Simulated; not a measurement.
# TlClPb4, a composed functional: a self-consistent calculation at fixed positions

Program: an electronic-structure code (development build), plane waves with its own PAW datasets. The cell is a known structure type with other elements put in, then strained and with its atoms displaced. It was generated, and needn't be a real material.

## Input

Lengths are in Å, energies in eV and positions fractional. Keys for the starting density, mixing and convergence are left out.

```yaml
crystal:
  lattice:
    - [-0.013079, 4.818289, 4.815214]
    - [4.813335, -0.008285, 4.81042]
    - [4.808451, 4.80861, -0.0034]
  atoms:
    - { symbol: Tl, position: [0.506647, 0.501335, 0.506444] }
    - { symbol: Cl, position: [0.999708, 0.988439, 0.001078] }
    - { symbol: Pb, position: [0.121607, 0.12103, 0.131847] }
    - { symbol: Pb, position: [0.612782, 0.124591, 0.128638] }
    - { symbol: Pb, position: [0.129669, 0.124404, 0.624063] }
    - { symbol: Pb, position: [0.12987, 0.614092, 0.13143] }
kpoints:
  mp_grid: { grid: [3, 3, 3], shift: [0.0, 0.5, 0.0] }
magnetization:
  spin_polarized: false
scf:
  occupations: { method: fermi_dirac, width: 0.0503 }
  lower_state_search: "off"
hamiltonian:
  pseudopotentials: { kind: paw }
  xc:
    exchange: { pbe: { weight: 1.0, kappa: 1.196, mu: 0.2074 } }
    correlation: pbesol
basis:
  ecutwfc: 420
```

## Result

- Free energy: -60163.8997 eV per cell, -10027.3166 eV per atom (its zero depends on the PAW datasets)
- Energy extrapolated to zero smearing: -60163.8809 eV per cell
- Valence electrons: 76
- k-points at the start of the run: 14
- Spin: not polarised

Electrons near each atom are the smooth valence density's integral over a sphere (radii in Å: Tl 1.40, Cl 1.28, Pb 1.40). The spheres may overlap, only waves up to 11 Å⁻¹ are summed, and the values aren't ionic charges.

| Atom | Electrons |
|---|---|
| Tl 1 | 11.16 |
| Cl 2 | 7.51 |
| Pb 3 | 12.30 |
| Pb 4 | 12.28 |
| Pb 5 | 12.36 |
| Pb 6 | 12.37 |

Long-wave Fourier components of the smooth valence density, as its integral over the cell times exp(-iG·r), in electrons:

| h k l | d, Å | Re | Im |
|---|---|---|---|
| 1 0 0 | 5.572 | 10.1 | -16.5 |
| 0 1 0 | 5.565 | 10.7 | -15.9 |
| 0 0 1 | 5.557 | 10.1 | -16.5 |
| 1 1 1 | 5.552 | 10.8 | 17.5 |
| 1 0 1 | 4.818 | 13.7 | -0.81 |
| 0 1 1 | 4.817 | 14.2 | -0.16 |
| 1 1 0 | 4.814 | 14.0 | -0.16 |
| 1 -1 0 | 3.413 | 11.8 | -0.64 |
| 1 0 -1 | 3.408 | 11.8 | 0.11 |
| 2 1 1 | 3.406 | 11.8 | -2.76 |
| 0 1 -1 | 3.405 | 11.7 | 0.45 |
| 1 2 1 | 3.402 | 11.6 | -0.65 |
| 1 1 2 | 3.400 | 11.7 | -0.41 |
| 1 -1 -1 | 2.909 | -13.7 | -10.3 |

This state isn't known to be the ground state.
